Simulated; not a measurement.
# Gd2Pd2K2O6, PBE: a self-consistent calculation at fixed positions

Program: an electronic-structure code (development build), plane waves with its own PAW datasets. The cell is strained, with displaced atoms. It was generated, and needn't be a real material.

## Input

Lengths are in Å, energies in eV and positions fractional. Keys for the starting density, mixing and convergence are left out.

```yaml
crystal:
  lattice:
    - [-0.032509, 3.857111, -0.006166]
    - [6.477497, -1.982693, -0.006848]
    - [1.820967, -0.003986, -7.072075]
  atoms:
    - { symbol: Gd, position: [0.629568, 0.304706, 0.9329] }
    - { symbol: Gd, position: [0.323215, 0.690557, 0.07329] }
    - { symbol: Pd, position: [0.981589, 0.996687, 0.222979] }
    - { symbol: Pd, position: [0.965345, 0.989906, 0.766559] }
    - { symbol: K, position: [0.378938, 0.744823, 0.520413] }
    - { symbol: K, position: [0.617133, 0.25352, 0.470646] }
    - { symbol: O, position: [0.840769, 0.666099, 0.879889] }
    - { symbol: O, position: [0.13746, 0.352873, 0.139503] }
    - { symbol: O, position: [0.470887, 6.0e-06, 0.784876] }
    - { symbol: O, position: [0.447657, 0.995105, 0.188806] }
    - { symbol: O, position: [0.15173, 0.301479, 0.738729] }
    - { symbol: O, position: [0.847599, 0.693588, 0.238866] }
kpoints:
  mp_grid: { grid: [5, 3, 3], shift: [0.5, 0.0, 0.0] }
magnetization:
  spin_polarized: false
scf:
  occupations: { method: fermi_dirac }
  lower_state_search: "off"
hamiltonian:
  pseudopotentials: { kind: paw }
  xc: pbe
basis:
  ecutwfc: 420
```

## Result

- Free energy: -39082.2788 eV per cell, -3256.8566 eV per atom (its zero depends on the PAW datasets)
- Energy extrapolated to zero smearing: -39081.5219 eV per cell
- Valence electrons: 126
- k-points at the start of the run: 23
- Spin: not polarised

Electrons near each atom are the smooth valence density's integral over a sphere (radii in Å: Gd 1.40, Pd 1.40, K 1.40, O 0.95). The spheres may overlap, only waves up to 11 Å⁻¹ are summed, and the values aren't ionic charges.

| Atom | Electrons |
|---|---|
| Gd 1 | 15.90 |
| Gd 2 | 16.10 |
| Pd 3 | 17.92 |
| Pd 4 | 17.88 |
| K 5 | 7.92 |
| K 6 | 7.93 |
| O 7 | 5.65 |
| O 8 | 5.64 |
| O 9 | 5.76 |
| O 10 | 5.81 |
| O 11 | 5.64 |
| O 12 | 5.69 |

Long-wave Fourier components of the smooth valence density, as its integral over the cell times exp(-iG·r), in electrons:

| h k l | d, Å | Re | Im |
|---|---|---|---|
| 0 0 1 | 7.069 | 29.1 | -1.03 |
| 0 1 0 | 6.254 | 22.1 | 1.65 |
| 0 1 1 | 5.405 | 7.09 | 2.82 |
| 0 1 -1 | 4.191 | -16.8 | -0.30 |
| 1 -1 0 | 3.703 | 4.19 | -0.60 |
| 1 0 0 | 3.668 | 5.73 | 0.13 |
| 0 0 2 | 3.535 | -17.0 | -4.26 |
| 0 1 2 | 3.473 | -21.8 | -2.26 |
| 1 -1 -1 | 3.381 | -5.79 | -4.66 |
| 1 0 1 | 3.363 | -5.63 | -2.40 |
| 1 -1 1 | 3.188 | 2.43 | -0.71 |
| 0 2 1 | 3.169 | -7.48 | -0.53 |
| 1 0 -1 | 3.158 | 6.77 | 1.24 |
| 0 2 0 | 3.127 | -4.66 | 1.93 |

This state isn't known to be the ground state.
